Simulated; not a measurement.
# Rb2SbAgCl6, PBE: a self-consistent calculation at fixed positions

Program: an electronic-structure code (development build), plane waves with its own PAW datasets. The cell is a known structure type with other elements put in, at an estimated volume. It was generated, and needn't be a real material.

## Input

Lengths are in Å, energies in eV and positions fractional. Keys for the starting density, mixing and convergence are left out.

```yaml
crystal:
  lattice:
    - [0.0, 5.33114, 5.33114]
    - [5.33114, 0.0, 5.33114]
    - [5.33114, 5.33114, 0.0]
  atoms:
    - { symbol: Rb, position: [0.25, 0.25, 0.25], spin: 0.1 }
    - { symbol: Rb, position: [0.75, 0.75, 0.75], spin: 0.1 }
    - { symbol: Sb, position: [0.0, 0.0, 0.0], spin: 0.1 }
    - { symbol: Ag, position: [0.5, 0.5, 0.5], spin: 0.1 }
    - { symbol: Cl, position: [0.75373, 0.24627, 0.24627], spin: 0.1 }
    - { symbol: Cl, position: [0.24627, 0.75373, 0.24627], spin: 0.1 }
    - { symbol: Cl, position: [0.24627, 0.75373, 0.75373], spin: 0.1 }
    - { symbol: Cl, position: [0.75373, 0.24627, 0.75373], spin: 0.1 }
    - { symbol: Cl, position: [0.24627, 0.24627, 0.75373], spin: 0.1 }
    - { symbol: Cl, position: [0.75373, 0.75373, 0.24627], spin: 0.1 }
kpoints:
  mp_grid: { grid: [3, 3, 3], shift: [0.0, 0.0, 0.0] }
magnetization:
  spin_polarized: true
scf:
  occupations: { method: fermi_dirac, width: 0.0239 }
hamiltonian:
  pseudopotentials: { kind: paw }
  xc: pbe
basis:
  ecutwfc: 420
total_charge: 1.0
```

## Result

- Free energy: -27102.9783 eV per cell, -2710.2978 eV per atom (its zero depends on the PAW datasets)
- Energy extrapolated to zero smearing: -27102.9753 eV per cell
- Valence electrons: 93
- k-points at the start of the run: 4
- Spin: collinear, with every site's spin moment under 0.01 μB

Electrons near each atom are the smooth valence density's integral over a sphere (radii in Å: Rb 1.40, Sb 1.40, Ag 1.40, Cl 1.28). The spheres may overlap, only waves up to 11 Å⁻¹ are summed, and the values aren't ionic charges.

| Atom | Electrons |
|---|---|
| Rb 1 | 7.41 |
| Rb 2 | 7.41 |
| Sb 3 | 12.73 |
| Ag 4 | 17.77 |
| Cl 5 | 6.15 |
| Cl 6 | 6.15 |
| Cl 7 | 6.15 |
| Cl 8 | 6.15 |
| Cl 9 | 6.15 |
| Cl 10 | 6.15 |

Long-wave Fourier components of the smooth valence density, as its integral over the cell times exp(-iG·r), in electrons:

| h k l | d, Å | Re | Im |
|---|---|---|---|
| 0 0 1 | 6.156 | -3.46 | 0.00 |
| 0 1 0 | 6.156 | -3.46 | 0.00 |
| 1 0 0 | 6.156 | -3.46 | 0.00 |
| 1 1 1 | 6.156 | -3.46 | 0.00 |
| 0 1 1 | 5.331 | 26.3 | 0.00 |
| 1 0 1 | 5.331 | 26.3 | 0.00 |
| 1 1 0 | 5.331 | 26.3 | 0.00 |
| 0 1 -1 | 3.770 | 26.0 | 0.00 |
| 1 0 -1 | 3.770 | 26.0 | 0.00 |
| 1 1 2 | 3.770 | 26.0 | 0.00 |
| 1 -1 0 | 3.770 | 26.0 | 0.00 |
| 1 2 1 | 3.770 | 26.0 | 0.00 |
| 2 1 1 | 3.770 | 26.0 | 0.00 |
| 0 1 2 | 3.215 | -4.20 | 0.00 |

This state isn't known to be the ground state.
